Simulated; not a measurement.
# O8As2Dy, a composed functional: a self-consistent calculation at fixed positions

Program: an electronic-structure code (development build), plane waves with its own PAW datasets. The cell is a crystal's, with a point defect. It was generated, and needn't be a real material.

## Input

Lengths are in Å, energies in eV and positions fractional. Keys for the starting density, mixing and convergence are left out.

```yaml
crystal:
  lattice:
    - [-3.34599, 3.386902, 2.928702]
    - [3.602483, -3.392471, 3.222316]
    - [3.496495, 3.542976, -2.934941]
  atoms:
    - { symbol: O, position: [0.495942, 0.345782, 0.18345] }
    - { symbol: O, position: [0.098568, 0.396336, 0.337652] }
    - { symbol: O, position: [0.132264, 0.324527, 0.806075] }
    - { symbol: O, position: [0.124567, 0.785864, 0.707821] }
    - { symbol: O, position: [0.274189, 0.950308, 0.352911] }
    - { symbol: O, position: [0.667331, 0.457916, 0.819312] }
    - { symbol: O, position: [0.603665, 0.936954, 0.683918] }
    - { symbol: O, position: [0.674547, 0.863079, 0.186452] }
    - { symbol: As, position: [0.535547, 0.519326, 0.02523] }
    - { symbol: As, position: [0.231653, 0.746341, 0.491301] }
    - { symbol: Dy, position: [0.008996, 0.987672, 0.034469] }
kpoints:
  mp_grid: { grid: [4, 4, 4], shift: [0.0, 0.5, 0.0] }
magnetization:
  spin_polarized: false
scf:
  occupations: { method: fermi_dirac }
  lower_state_search: "off"
hamiltonian:
  pseudopotentials: { kind: paw }
  xc:
    exchange: { pbe: { weight: 1.0, kappa: 1.033, mu: 0.2773 } }
    correlation: pbe
total_charge: -2
basis:
  ecutwfc: 420
```

## Result

- Free energy: -25015.6787 eV per cell, -2274.1526 eV per atom (its zero depends on the PAW datasets)
- Energy extrapolated to zero smearing: -25015.3172 eV per cell
- Valence electrons: 100
- k-points at the start of the run: 32
- Spin: not polarised

Electrons near each atom are the smooth valence density's integral over a sphere (radii in Å: O 0.95, As 1.40, Dy 1.40). The spheres may overlap, only waves up to 11 Å⁻¹ are summed, and the values aren't ionic charges.

| Atom | Electrons |
|---|---|
| O 1 | 6.03 |
| O 2 | 5.75 |
| O 3 | 5.57 |
| O 4 | 6.04 |
| O 5 | 5.97 |
| O 6 | 5.87 |
| O 7 | 5.74 |
| O 8 | 5.80 |
| As 9 | 17.63 |
| As 10 | 17.84 |
| Dy 11 | 18.03 |

Long-wave Fourier components of the smooth valence density, as its integral over the cell times exp(-iG·r), in electrons:

| h k l | d, Å | Re | Im |
|---|---|---|---|
| 0 0 1 | 5.059 | 14.5 | -4.69 |
| 1 -1 0 | 4.846 | 14.8 | -3.60 |
| 0 1 0 | 4.836 | 3.42 | 14.0 |
| 0 1 -1 | 4.603 | -0.38 | -9.65 |
| 1 0 0 | 4.582 | 1.59 | -13.7 |
| 1 0 -1 | 4.458 | 1.18 | 17.1 |
| 1 -1 -1 | 3.538 | 41.0 | 4.82 |
| 1 -1 1 | 3.462 | 41.7 | -9.99 |
| 1 1 -1 | 3.068 | 12.6 | -1.33 |
| 0 1 1 | 2.931 | -3.85 | -13.7 |
| 1 -2 0 | 2.851 | -6.20 | 14.6 |
| 1 0 1 | 2.851 | -4.09 | 19.3 |
| 1 -2 1 | 2.781 | -2.34 | -17.0 |
| 0 1 -2 | 2.776 | -4.69 | 20.2 |

This state isn't known to be the ground state.
